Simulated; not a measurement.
# Zn3NbS4, BLYP: a self-consistent calculation at fixed positions

Program: an electronic-structure code (development build), plane waves with its own PAW datasets. The cell is a known structure type with other elements put in, then strained and with its atoms displaced. It was generated, and needn't be a real material.

## Input

Lengths are in Å, energies in eV and positions fractional. Keys for the starting density, mixing and convergence are left out.

```yaml
crystal:
  lattice:
    - [5.548492, -0.005886, 0.005489]
    - [-0.005886, 5.571356, -0.007469]
    - [0.005489, -0.007469, 5.567938]
  atoms:
    - { symbol: Zn, position: [0.510415, 0.010044, 0.004083] }
    - { symbol: Zn, position: [0.004099, 0.485966, 0.989787] }
    - { symbol: Zn, position: [0.96733, 0.006172, 0.500793] }
    - { symbol: Nb, position: [0.967776, 0.981614, 0.977332] }
    - { symbol: S, position: [0.256074, 0.211765, 0.224317] }
    - { symbol: S, position: [0.236489, 0.758234, 0.76586] }
    - { symbol: S, position: [0.760449, 0.736727, 0.249777] }
    - { symbol: S, position: [0.743201, 0.247078, 0.746823] }
kpoints:
  mp_grid: { grid: [3, 3, 3], shift: [0.5, 0.5, 0.0] }
magnetization:
  spin_polarized: false
scf:
  occupations: { method: fermi_dirac, width: 0.0133 }
  lower_state_search: "off"
hamiltonian:
  pseudopotentials: { kind: paw }
  xc: blyp
basis:
  ecutwfc: 420
```

## Result

- Free energy: -18178.9644 eV per cell, -2272.3705 eV per atom (its zero depends on the PAW datasets)
- Energy extrapolated to zero smearing: -18178.9612 eV per cell
- Valence electrons: 73
- k-points at the start of the run: 14
- Spin: not polarised

Electrons near each atom are the smooth valence density's integral over a sphere (radii in Å: Zn 1.40, Nb 1.40, S 1.32). The spheres may overlap, only waves up to 11 Å⁻¹ are summed, and the values aren't ionic charges.

| Atom | Electrons |
|---|---|
| Zn 1 | 11.67 |
| Zn 2 | 11.44 |
| Zn 3 | 11.47 |
| Nb 4 | 11.91 |
| S 5 | 5.47 |
| S 6 | 5.51 |
| S 7 | 5.47 |
| S 8 | 5.53 |

Long-wave Fourier components of the smooth valence density, as its integral over the cell times exp(-iG·r), in electrons:

| h k l | d, Å | Re | Im |
|---|---|---|---|
| 0 1 0 | 5.571 | 22.0 | -0.66 |
| 0 0 1 | 5.568 | 22.0 | 1.98 |
| 1 0 0 | 5.548 | 20.9 | 4.75 |
| 0 1 -1 | 3.944 | -0.62 | -0.34 |
| 1 -1 0 | 3.936 | -1.16 | 2.01 |
| 1 0 1 | 3.934 | -1.06 | 1.34 |
| 0 1 1 | 3.933 | -0.62 | -0.08 |
| 1 1 0 | 3.927 | -1.20 | 4.50 |
| 1 0 -1 | 3.926 | -0.61 | -3.01 |
| 1 -1 1 | 3.219 | -19.3 | -11.5 |
| 1 1 -1 | 3.210 | -18.0 | -11.1 |
| 1 -1 -1 | 3.209 | -17.4 | 10.2 |
| 1 1 1 | 3.208 | -20.4 | 13.7 |
| 0 2 0 | 2.786 | 21.3 | -0.07 |

This state isn't known to be the ground state.
